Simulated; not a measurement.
# Sc4Mn4Si4, r2SCAN: a self-consistent calculation at fixed positions

Program: an electronic-structure code (development build), plane waves with its own PAW datasets. The cell is a known structure type with other elements put in, at an estimated volume. It was generated, and needn't be a real material.

## Input

Lengths are in Å, energies in eV and positions fractional. Keys for the starting density, mixing and convergence are left out.

```yaml
crystal:
  lattice:
    - [6.575771, 0.0, 0.0]
    - [0.0, 3.842763, 0.0]
    - [0.0, 0.0, 7.499313]
  atoms:
    - { symbol: Sc, position: [0.0194, 0.25, 0.6809] }
    - { symbol: Sc, position: [0.4806, 0.75, 0.1809] }
    - { symbol: Sc, position: [0.5194, 0.25, 0.8191] }
    - { symbol: Sc, position: [0.9806, 0.75, 0.3191] }
    - { symbol: Mn, position: [0.1421, 0.25, 0.0589] }
    - { symbol: Mn, position: [0.3579, 0.75, 0.5589] }
    - { symbol: Mn, position: [0.6421, 0.25, 0.4411] }
    - { symbol: Mn, position: [0.8579, 0.75, 0.9411] }
    - { symbol: Si, position: [0.2775, 0.25, 0.3826] }
    - { symbol: Si, position: [0.2225, 0.75, 0.8826] }
    - { symbol: Si, position: [0.7775, 0.25, 0.1174] }
    - { symbol: Si, position: [0.7225, 0.75, 0.6174] }
kpoints:
  mp_grid: { grid: [3, 5, 3], shift: [0.5, 0.5, 0.5] }
magnetization:
  spin_polarized: false
scf:
  occupations: { method: fermi_dirac, width: 0.0631 }
  lower_state_search: "off"
hamiltonian:
  pseudopotentials: { kind: paw }
  xc: r2scan
basis:
  ecutwfc: 500
```

## Result

- Free energy: -26738.9519 eV per cell, -2228.2460 eV per atom (its zero depends on the PAW datasets)
- Energy extrapolated to zero smearing: -26738.8391 eV per cell
- Valence electrons: 120
- k-points at the start of the run: 12
- Spin: not polarised

Electrons near each atom are the smooth valence density's integral over a sphere (radii in Å: Sc 1.40, Mn 1.40, Si 1.40). The spheres may overlap, only waves up to 11 Å⁻¹ are summed, and the values aren't ionic charges.

| Atom | Electrons |
|---|---|
| Sc 1 | 9.58 |
| Sc 2 | 9.58 |
| Sc 3 | 9.58 |
| Sc 4 | 9.58 |
| Mn 5 | 14.72 |
| Mn 6 | 14.72 |
| Mn 7 | 14.72 |
| Mn 8 | 14.72 |
| Si 9 | 3.71 |
| Si 10 | 3.71 |
| Si 11 | 3.71 |
| Si 12 | 3.71 |

Long-wave Fourier components of the smooth valence density, as the integral over the cell of the density times exp(-iG·r), in electrons:

| h k l | d, Å | Re | Im |
|---|---|---|---|
| 1 0 1 | 4.944 | 17.1 | 0.00 |
| 1 0 -1 | 4.944 | 17.1 | 0.00 |
| 0 0 2 | 3.750 | 16.2 | 0.00 |
| 0 1 1 | 3.420 | 4.95 | 0.00 |
| 0 1 -1 | 3.420 | -4.95 | 0.00 |
| 2 0 0 | 3.288 | 11.6 | 0.00 |
| 1 0 2 | 3.257 | -20.1 | 0.00 |
| 1 0 -2 | 3.257 | 20.1 | 0.00 |
| 1 1 1 | 3.034 | -26.0 | 0.00 |
| 1 1 -1 | 3.034 | -26.0 | 0.00 |
| 1 -1 1 | 3.034 | 26.0 | 0.00 |
| 1 -1 -1 | 3.034 | 26.0 | 0.00 |
| 2 0 1 | 3.011 | -8.12 | 0.00 |
| 2 0 -1 | 3.011 | 8.12 | 0.00 |

This state isn't known to be the ground state. Spin polarisation was switched off, and a magnetic state may lie much lower.
